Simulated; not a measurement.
# TiSn, PBE with spin-orbit coupling: a self-consistent calculation at fixed positions

Program: an electronic-structure code (development build), plane waves with its own PAW datasets. The cell is a known structure type with other elements put in, at an estimated volume. It was generated, and needn't be a real material.

## Input

Lengths are in Å, energies in eV and positions fractional. Keys for the starting density, mixing and convergence are left out.

```yaml
crystal:
  lattice:
    - [0.0, 2.56019053, 2.56019053]
    - [2.56019053, 0.0, 2.56019053]
    - [2.56019053, 2.56019053, 0.0]
  atoms:
    - { symbol: Ti, position: [0.0, 0.0, 0.0], spin: 1, spin_axis: [0.70711, 0.70711, 0.0] }
    - { symbol: Sn, position: [0.5, 0.5, 0.5] }
kpoints:
  mp_grid: { grid: [6, 6, 6], shift: [0.0, 0.0, 0.0] }
magnetization:
  noncollinear: true
  spin_orbit: true
scf:
  occupations: { method: fermi_dirac }
hamiltonian:
  pseudopotentials: { kind: paw_fr }
  xc: pbe
basis:
  ecutwfc: 420
```

## Result

- Free energy: -8525.2312 eV per cell, -4262.6156 eV per atom (its zero depends on the PAW datasets)
- Energy extrapolated to zero smearing: -8525.2206 eV per cell
- Valence electrons: 26
- k-points at the start of the run: 46
- Spin: spinor wavefunctions, with every site's spin moment under 0.01 μB

Electrons near each atom are the smooth valence density's integral over a sphere (radii in Å: Ti 1.40, Sn 1.40). The spheres may overlap, only waves up to 11 Å⁻¹ are summed, and the values aren't ionic charges.

| Atom | Electrons |
|---|---|
| Ti 1 | 11.37 |
| Sn 2 | 12.88 |

Long-wave Fourier components of the smooth valence density, as its integral over the cell times exp(-iG·r), in electrons:

| h k l | d, Å | Re | Im |
|---|---|---|---|
| 0 0 1 | 2.956 | -0.84 | 0.00 |
| 0 1 0 | 2.956 | -0.84 | 0.00 |
| 1 0 0 | 2.956 | -0.84 | 0.00 |
| 1 1 1 | 2.956 | -0.84 | 0.00 |
| 0 1 1 | 2.560 | 13.4 | 0.00 |
| 1 0 1 | 2.560 | 13.4 | 0.00 |
| 1 1 0 | 2.560 | 13.4 | 0.00 |
| 0 1 -1 | 1.810 | 8.71 | 0.00 |
| 1 0 -1 | 1.810 | 8.71 | 0.00 |
| 1 1 2 | 1.810 | 8.71 | 0.00 |
| 1 2 1 | 1.810 | 8.71 | 0.00 |
| 1 -1 0 | 1.810 | 8.71 | 0.00 |
| 2 1 1 | 1.810 | 8.71 | 0.00 |
| 0 1 2 | 1.544 | -0.17 | 0.00 |

This state isn't known to be the ground state.
